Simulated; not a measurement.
# GeS4O8, a composed functional: a self-consistent calculation at fixed positions

Program: an electronic-structure code (development build), plane waves with its own PAW datasets. The cell is a known structure type with other elements put in, at an estimated volume. It was generated, and needn't be a real material.

## Input

Lengths are in Å, energies in eV and positions fractional. Keys for the starting density, mixing and convergence are left out.

```yaml
crystal:
  lattice:
    - [0.0, 3.043682, 0.0]
    - [6.162824, -1.521841, 0.0]
    - [-0.685492, 1.521841, -7.805035]
  atoms:
    - { symbol: Ge, position: [0.0, 0.0, 0.0] }
    - { symbol: S, position: [0.7576, 0.1556, 0.6404] }
    - { symbol: S, position: [0.2424, 0.8444, 0.3596] }
    - { symbol: S, position: [0.4621, 0.6433, 0.7191] }
    - { symbol: S, position: [0.5379, 0.3567, 0.2809] }
    - { symbol: O, position: [0.1627, 0.1071, 0.7817] }
    - { symbol: O, position: [0.8373, 0.8929, 0.2183] }
    - { symbol: O, position: [0.6446, 0.8274, 0.5382] }
    - { symbol: O, position: [0.3554, 0.1726, 0.4618] }
    - { symbol: O, position: [0.4403, 0.8068, 0.9262] }
    - { symbol: O, position: [0.5597, 0.1932, 0.0738] }
    - { symbol: O, position: [0.8912, 0.476, 0.6936] }
    - { symbol: O, position: [0.1088, 0.524, 0.3064] }
kpoints:
  mp_grid: { grid: [6, 3, 3], shift: [0.5, 0.5, 0.5] }
magnetization:
  spin_polarized: false
scf:
  occupations: { method: gaussian, width: 0.0174 }
  lower_state_search: "off"
hamiltonian:
  pseudopotentials: { kind: paw }
  xc: { exchange: rpbe, correlation: pbe }
basis:
  ecutwfc: 420
```

## Result

- Free energy: -12452.7461 eV per cell, -957.9035 eV per atom (its zero depends on the PAW datasets)
- Energy extrapolated to zero smearing: -12452.7458 eV per cell
- Valence electrons: 86
- k-points at the start of the run: 27
- Spin: not polarised

Electrons near each atom are the smooth valence density's integral over a sphere (radii in Å: Ge 1.40, S 1.32, O 0.95). The spheres may overlap, only waves up to 11 Å⁻¹ are summed, and the values aren't ionic charges.

| Atom | Electrons |
|---|---|
| Ge 1 | 13.93 |
| S 2 | 5.51 |
| S 3 | 5.51 |
| S 4 | 5.82 |
| S 5 | 5.82 |
| O 6 | 5.71 |
| O 7 | 5.71 |
| O 8 | 5.61 |
| O 9 | 5.61 |
| O 10 | 5.72 |
| O 11 | 5.72 |
| O 12 | 5.67 |
| O 13 | 5.67 |

Long-wave Fourier components of the smooth valence density, as its integral over the cell times exp(-iG·r), in electrons:

| h k l | d, Å | Re | Im |
|---|---|---|---|
| 0 0 1 | 7.805 | 1.82 | 0.00 |
| 0 1 0 | 6.139 | 18.6 | 0.00 |
| 0 1 -1 | 5.045 | 13.3 | 0.00 |
| 0 1 1 | 4.632 | 13.6 | 0.00 |
| 0 0 2 | 3.902 | 1.25 | 0.00 |
| 0 1 -2 | 3.432 | 23.7 | 0.00 |
| 0 1 2 | 3.170 | 13.7 | 0.00 |
| 0 2 0 | 3.070 | 5.28 | 0.00 |
| 0 2 -1 | 2.946 | -2.28 | 0.00 |
| 1 0 0 | 2.914 | 2.99 | 0.00 |
| 1 -1 1 | 2.914 | 2.99 | 0.00 |
| 1 0 1 | 2.892 | 5.91 | 0.00 |
| 1 -1 0 | 2.892 | 5.91 | 0.00 |
| 0 2 1 | 2.775 | 15.2 | 0.00 |

This state isn't known to be the ground state.
